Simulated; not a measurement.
# TbSb, r2SCAN +U: a self-consistent calculation at fixed positions

Program: an electronic-structure code (development build), plane waves with its own PAW datasets. The cell is a slab in vacuum. It was generated, and needn't be a real material.

## Input

Lengths are in Å, energies in eV and positions fractional. Keys for the starting density, mixing and convergence are left out.

```yaml
crystal:
  lattice:
    - [4.397821, 0.0, 0.0]
    - [2.264955, -3.792182, 0.0]
    - [0.0, 0.0, 11.506263]
  atoms:
    - { symbol: Tb, position: [0.042904, 0.076498, 0.06217] }
    - { symbol: Sb, position: [0.726173, 0.783154, 0.196063] }
kpoints:
  mp_grid: { grid: [5, 5, 1], shift: [0.5, 0.0, 0.0] }
magnetization:
  spin_polarized: true
scf:
  occupations: { method: fermi_dirac }
hamiltonian:
  pseudopotentials: { kind: paw }
  xc: r2scan
  hubbard:
    projectors: all-electron-ortho-atomic
    sites: [{ species: Tb, l: f, u_eff: 3.53 }]
basis:
  ecutwfc: 500
```

## Result

- Free energy: -16455.5979 eV per cell, -8227.7990 eV per atom (its zero depends on the PAW datasets)
- Energy extrapolated to zero smearing: -16455.5872 eV per cell
- Valence electrons: 34
- k-points at the start of the run: 13
- Spin: collinear
- Total spin moment of the cell: about 6.0 μB

Electrons near each atom are the smooth valence density's integral over a sphere (radii in Å: Tb 1.40, Sb 1.40). The spheres may overlap, only waves up to 11 Å⁻¹ are summed, and the values aren't ionic charges. The spin moments are the program's own, from other spheres that don't overlap.

| Atom | Electrons | Spin moment, μB |
|---|---|---|
| Tb 1 | 16.68 | 6.07 |
| Sb 2 | 13.20 | -0.09 |

Eigenvalues of the Hubbard occupation matrices (spin up; spin down):

- Tb 1 4f: 1.00 1.00 1.00 1.00 1.00 1.00 1.00; 0.00 0.00 0.01 0.01 0.01 0.01 1.00

Long-wave Fourier components of the smooth valence density, as its integral over the cell times exp(-iG·r), in electrons:

| h k l | d, Å | Re | Im |
|---|---|---|---|
| 0 0 1 | 11.506 | 21.5 | -20.7 |
| 0 0 2 | 5.753 | 1.35 | -19.5 |
| 0 0 3 | 3.835 | -3.89 | -7.11 |
| 1 1 0 | 3.833 | -0.94 | -8.50 |
| 0 1 0 | 3.792 | 14.0 | 4.25 |
| 1 0 0 | 3.776 | 11.2 | 6.95 |
| 1 1 1 | 3.637 | 2.38 | -1.99 |
| 1 1 -1 | 3.637 | 8.03 | -14.0 |
| 0 1 1 | 3.602 | 18.5 | -8.48 |
| 0 1 -1 | 3.602 | 4.22 | 4.30 |
| 1 0 1 | 3.587 | 19.1 | -3.04 |
| 1 0 -1 | 3.587 | 2.81 | 3.64 |
| 1 1 2 | 3.190 | 7.91 | -6.54 |
| 1 1 -2 | 3.190 | 18.7 | -5.96 |

This state isn't known to be the ground state. An open f shell has many self-consistent states, and a run often ends in a higher one.
